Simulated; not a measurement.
# Pr2Hg6, PBE +U: a self-consistent calculation at fixed positions

Program: an electronic-structure code (development build), plane waves with its own PAW datasets. The cell is a known structure type with other elements put in, at an estimated volume. It was generated, and needn't be a real material.

## Input

Lengths are in Å, energies in eV and positions fractional. Keys for the starting density, mixing and convergence are left out.

```yaml
crystal:
  lattice:
    - [4.62609258, 4.62609258, 0.0]
    - [4.62609258, -4.62609258, 0.0]
    - [0.0, 0.0, 4.62609258]
  atoms:
    - { symbol: Pr, position: [0.0, 0.0, 0.0] }
    - { symbol: Pr, position: [0.5, 0.5, 0.0] }
    - { symbol: Hg, position: [0.25, 0.75, 0.5] }
    - { symbol: Hg, position: [0.75, 0.25, 0.5] }
    - { symbol: Hg, position: [0.25, 0.25, 0.5] }
    - { symbol: Hg, position: [0.75, 0.75, 0.5] }
    - { symbol: Hg, position: [0.0, 0.5, 0.0] }
    - { symbol: Hg, position: [0.5, 0.0, 0.0] }
kpoints:
  mp_grid: { grid: [3, 3, 4], shift: [0.0, 0.0, 0.0] }
magnetization:
  spin_polarized: true
scf:
  occupations: { method: cold, width: 0.1228 }
hamiltonian:
  pseudopotentials: { kind: paw }
  xc: pbe
  hubbard:
    projectors: all-electron-ortho-atomic
    sites: [{ species: Pr, l: f, u: 5.26, j: 0.93 }]
basis:
  ecutwfc: 420
```

## Result

- Free energy: -96752.2567 eV per cell, -12094.0321 eV per atom (its zero depends on the PAW datasets)
- Energy extrapolated to zero smearing: -96752.2589 eV per cell
- Valence electrons: 146
- k-points at the start of the run: 19 (the crystal's symmetry wasn't imposed)
- Spin: collinear
- Total spin moment of the cell: about 6.9 μB

Electrons near each atom are the smooth valence density's integral over a sphere (radii in Å: Pr 1.40, Hg 1.40). The spheres may overlap, only waves up to 11 Å⁻¹ are summed, and the values aren't ionic charges. The spin moments are the program's own, from other spheres that don't overlap.

| Atom | Electrons | Spin moment, μB |
|---|---|---|
| Pr 1 | 10.61 | 2.83 |
| Pr 2 | 10.61 | 2.83 |
| Hg 3 | 18.61 | 0.07 |
| Hg 4 | 18.61 | 0.07 |
| Hg 5 | 18.61 | 0.07 |
| Hg 6 | 18.61 | 0.07 |
| Hg 7 | 18.61 | 0.07 |
| Hg 8 | 18.61 | 0.07 |

Long-wave Fourier components of the smooth valence density, as its integral over the cell times exp(-iG·r), in electrons:

| h k l | d, Å | Re | Im |
|---|---|---|---|
| 0 0 1 | 4.626 | -14.6 | 0.00 |
| 1 1 0 | 4.626 | -14.6 | 0.00 |
| 1 -1 0 | 4.626 | -14.6 | 0.00 |
| 0 2 0 | 3.271 | -13.9 | 0.00 |
| 1 1 1 | 3.271 | -13.9 | 0.00 |
| 1 1 -1 | 3.271 | -13.9 | 0.00 |
| 1 -1 1 | 3.271 | -13.9 | 0.00 |
| 1 -1 -1 | 3.271 | -13.9 | 0.00 |
| 2 0 0 | 3.271 | -13.9 | 0.00 |
| 0 2 1 | 2.671 | 77.0 | 0.00 |
| 0 2 -1 | 2.671 | 77.0 | 0.00 |
| 2 0 1 | 2.671 | 77.0 | 0.00 |
| 2 0 -1 | 2.671 | 77.0 | 0.00 |
| 0 0 2 | 2.313 | 64.8 | 0.00 |

This state isn't known to be the ground state. An open f shell has many self-consistent states, and a run often ends in a higher one.
